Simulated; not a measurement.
# Se6PdTa2, PBE: a self-consistent calculation at fixed positions

Program: an electronic-structure code (development build), plane waves with its own PAW datasets. The cell is a known structure type with other elements put in, then strained and with its atoms displaced. It was generated, and needn't be a real material.

## Input

Lengths are in Å, energies in eV and positions fractional. Keys for the starting density, mixing and convergence are left out.

```yaml
crystal:
  lattice:
    - [-0.009905, 3.496871, -0.008997]
    - [6.337577, -1.766277, 0.030485]
    - [-1.734372, 1.777906, -9.669588]
  atoms:
    - { symbol: Se, position: [0.01627, 0.785016, 0.757439] }
    - { symbol: Se, position: [0.977138, 0.219401, 0.23927] }
    - { symbol: Pd, position: [0.004912, 0.006099, 0.003459] }
    - { symbol: Se, position: [0.777446, 0.697632, 0.127315] }
    - { symbol: Se, position: [0.228068, 0.309463, 0.873508] }
    - { symbol: Ta, position: [0.319679, 0.922913, 0.292651] }
    - { symbol: Ta, position: [0.692548, 0.073357, 0.708655] }
    - { symbol: Se, position: [0.347107, 0.22353, 0.53992] }
    - { symbol: Se, position: [0.648221, 0.773433, 0.462994] }
kpoints:
  mp_grid: { grid: [5, 3, 2], shift: [0.0, 0.5, 0.5] }
magnetization:
  spin_polarized: false
scf:
  occupations: { method: fermi_dirac }
  lower_state_search: "off"
hamiltonian:
  pseudopotentials: { kind: paw }
  xc: pbe
basis:
  ecutwfc: 420
```

## Result

- Free energy: -59657.8435 eV per cell, -6628.6493 eV per atom (its zero depends on the PAW datasets)
- Energy extrapolated to zero smearing: -59657.8125 eV per cell
- Valence electrons: 140
- k-points at the start of the run: 15
- Spin: not polarised

Electrons near each atom are the smooth valence density's integral over a sphere (radii in Å: Se 1.40, Pd 1.40, Ta 1.40). The spheres may overlap, only waves up to 11 Å⁻¹ are summed, and the values aren't ionic charges.

| Atom | Electrons |
|---|---|
| Se 1 | 15.04 |
| Se 2 | 15.03 |
| Pd 3 | 17.31 |
| Se 4 | 15.11 |
| Se 5 | 15.08 |
| Ta 6 | 11.05 |
| Ta 7 | 11.07 |
| Se 8 | 15.01 |
| Se 9 | 15.01 |

Long-wave Fourier components of the smooth valence density, as its integral over the cell times exp(-iG·r), in electrons:

| h k l | d, Å | Re | Im |
|---|---|---|---|
| 0 0 1 | 9.658 | 4.30 | -0.11 |
| 0 1 0 | 6.229 | 35.7 | -0.21 |
| 0 1 -1 | 5.726 | -7.05 | -0.86 |
| 0 1 1 | 4.852 | 6.79 | -1.07 |
| 0 0 2 | 4.829 | -5.11 | -1.51 |
| 0 1 -2 | 4.200 | -6.26 | 0.81 |
| 0 1 2 | 3.522 | 5.02 | -1.74 |
| 1 -1 1 | 3.351 | 23.6 | 1.27 |
| 1 0 0 | 3.337 | 19.8 | 0.06 |
| 1 -1 0 | 3.291 | 39.8 | 0.90 |
| 1 0 1 | 3.289 | 41.5 | -0.30 |
| 0 0 3 | 3.219 | -15.3 | -0.46 |
| 0 2 -1 | 3.134 | 24.3 | -0.71 |
| 0 2 0 | 3.115 | -38.6 | 0.19 |

This state isn't known to be the ground state.
